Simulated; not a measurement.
# Cl2Sb2O8Bi4, a composed functional: a self-consistent calculation at fixed positions

Program: an electronic-structure code (development build), plane waves with its own PAW datasets. The cell is a slab in vacuum. It was generated, and needn't be a real material.

## Input

Lengths are in Å, energies in eV and positions fractional. Keys for the starting density, mixing and convergence are left out.

```yaml
crystal:
  lattice:
    - [3.809247, 0.0, 0.0]
    - [0.024466, -9.891586, 0.0]
    - [0.0, 0.0, 23.27422498]
  atoms:
    - { symbol: Cl, position: [0.018214, 0.356214, 0.50489847] }
    - { symbol: Cl, position: [0.014673, 0.523912, 0.36521087] }
    - { symbol: Sb, position: [0.030847, 0.933834, 0.43073007] }
    - { symbol: Sb, position: [0.973025, 0.776512, 0.58707307] }
    - { symbol: O, position: [0.522075, 0.790049, 0.40664499] }
    - { symbol: O, position: [0.539327, 0.646821, 0.56258374] }
    - { symbol: O, position: [0.043033, 0.716509, 0.48745273] }
    - { symbol: O, position: [0.985295, 0.578649, 0.63478913] }
    - { symbol: O, position: [0.455645, 0.060194, 0.45975971] }
    - { symbol: O, position: [0.532327, 0.908986, 0.60969156] }
    - { symbol: O, position: [0.024731, 0.148735, 0.37853791] }
    - { symbol: O, position: [0.985381, 0.979735, 0.53708042] }
    - { symbol: Bi, position: [0.533564, 0.612627, 0.45687262] }
    - { symbol: Bi, position: [0.541213, 0.456757, 0.61931093] }
    - { symbol: Bi, position: [0.450737, 0.246633, 0.40297057] }
    - { symbol: Bi, position: [0.485857, 0.070698, 0.5576679] }
kpoints:
  mp_grid: { grid: [5, 2, 1], shift: [0.5, 0.5, 0.0] }
magnetization:
  spin_polarized: false
scf:
  occupations: { method: fermi_dirac }
  lower_state_search: "off"
hamiltonian:
  pseudopotentials: { kind: paw }
  xc: { exchange: { slater: 0.1, pbe: 0.9 }, correlation: pbe }
efield:
  axis: 3
  dipole_correction: true
basis:
  ecutwfc: 420
```

## Result

- Free energy: -69016.3809 eV per cell, -4313.5238 eV per atom (its zero depends on the PAW datasets)
- Energy extrapolated to zero smearing: -69016.3367 eV per cell
- Valence electrons: 152
- k-points at the start of the run: 5
- Spin: not polarised

Electrons near each atom are the smooth valence density's integral over a sphere (radii in Å: Cl 1.28, Sb 1.40, O 0.95, Bi 1.40). The spheres may overlap, only waves up to 11 Å⁻¹ are summed, and the values aren't ionic charges.

| Atom | Electrons |
|---|---|
| Cl 1 | 6.16 |
| Cl 2 | 6.14 |
| Sb 3 | 12.75 |
| Sb 4 | 12.93 |
| O 5 | 5.56 |
| O 6 | 5.60 |
| O 7 | 5.60 |
| O 8 | 5.58 |
| O 9 | 5.66 |
| O 10 | 5.67 |
| O 11 | 5.64 |
| O 12 | 5.70 |
| Bi 13 | 12.73 |
| Bi 14 | 12.66 |
| Bi 15 | 12.76 |
| Bi 16 | 12.98 |

Long-wave Fourier components of the smooth valence density, as its integral over the cell times exp(-iG·r), in electrons:

| h k l | d, Å | Re | Im |
|---|---|---|---|
| 0 0 1 | 23.274 | -130 | 1.84 |
| 0 0 2 | 11.637 | 73.7 | -1.77 |
| 0 1 0 | 9.892 | 4.65 | 17.0 |
| 0 1 1 | 9.104 | -18.8 | -22.3 |
| 0 1 -1 | 9.104 | 3.25 | -9.36 |
| 0 0 3 | 7.758 | -11.3 | -0.82 |
| 0 1 2 | 7.537 | 29.7 | 21.0 |
| 0 1 -2 | 7.537 | -2.37 | 3.99 |
| 0 1 3 | 6.104 | -27.5 | -11.8 |
| 0 1 -3 | 6.104 | -2.78 | -3.14 |
| 0 0 4 | 5.819 | -31.9 | 4.84 |
| 0 1 4 | 5.015 | 9.78 | -2.43 |
| 0 1 -4 | 5.015 | 5.83 | 5.54 |
| 0 2 0 | 4.946 | 9.76 | -10.4 |

This state isn't known to be the ground state.
